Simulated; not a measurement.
# Yb2Se2, r2SCAN +U: a self-consistent calculation at fixed positions

Program: an electronic-structure code (development build), plane waves with its own PAW datasets. The cell is a known structure type with other elements put in, at an estimated volume. It was generated, and needn't be a real material.

## Input

Lengths are in Å, energies in eV and positions fractional. Keys for the starting density, mixing and convergence are left out.

```yaml
crystal:
  lattice:
    - [0.0, 2.82015459, 2.82015459]
    - [2.82015459, 0.0, 2.82015459]
    - [5.64030918, 5.64030918, 0.0]
  atoms:
    - { symbol: Yb, position: [0.0, 0.0, 0.0] }
    - { symbol: Yb, position: [0.0, 0.0, 0.5] }
    - { symbol: Se, position: [0.5, 0.5, 0.25] }
    - { symbol: Se, position: [0.5, 0.5, 0.75] }
kpoints:
  mp_grid: { grid: [6, 6, 3], shift: [0.0, 0.0, 0.0] }
magnetization:
  spin_polarized: true
scf:
  occupations: { method: fermi_dirac, width: 0.0106 }
hamiltonian:
  pseudopotentials: { kind: paw }
  xc: r2scan
  hubbard:
    projectors: all-electron-ortho-atomic
    sites: [{ species: Yb, l: f, u_eff: 6.27 }]
basis:
  ecutwfc: 500
```

## Result

- Free energy: -38575.9586 eV per cell, -9643.9897 eV per atom (its zero depends on the PAW datasets)
- Energy extrapolated to zero smearing: -38575.9586 eV per cell
- Valence electrons: 80
- k-points at the start of the run: 56 (the crystal's symmetry wasn't imposed)
- Spin: collinear, with every site's spin moment under 0.01 μB

Electrons near each atom are the smooth valence density's integral over a sphere (radii in Å: Yb 1.40, Se 1.40). The spheres may overlap, only waves up to 11 Å⁻¹ are summed, and the values aren't ionic charges.

| Atom | Electrons |
|---|---|
| Yb 1 | 22.24 |
| Yb 2 | 22.24 |
| Se 3 | 15.30 |
| Se 4 | 15.30 |

Long-wave Fourier components of the smooth valence density, as its integral over the cell times exp(-iG·r), in electrons:

| h k l | d, Å | Re | Im |
|---|---|---|---|
| 0 0 2 | 3.256 | 11.6 | 0.00 |
| 0 1 0 | 3.256 | 11.6 | 0.00 |
| 1 0 0 | 3.256 | 11.6 | 0.00 |
| 1 1 2 | 3.256 | 11.6 | 0.00 |
| 0 1 2 | 2.820 | 53.0 | 0.00 |
| 1 0 2 | 2.820 | 53.0 | 0.00 |
| 1 1 0 | 2.820 | 53.0 | 0.00 |
| 0 1 -2 | 1.994 | 39.4 | 0.00 |
| 1 0 -2 | 1.994 | 39.4 | 0.00 |
| 1 1 4 | 1.994 | 39.4 | 0.00 |
| 1 2 2 | 1.994 | 39.4 | 0.00 |
| 1 -1 0 | 1.994 | 39.4 | 0.00 |
| 2 1 2 | 1.994 | 39.4 | 0.00 |
| 1 1 -2 | 1.701 | 6.76 | 0.00 |

This state isn't known to be the ground state.
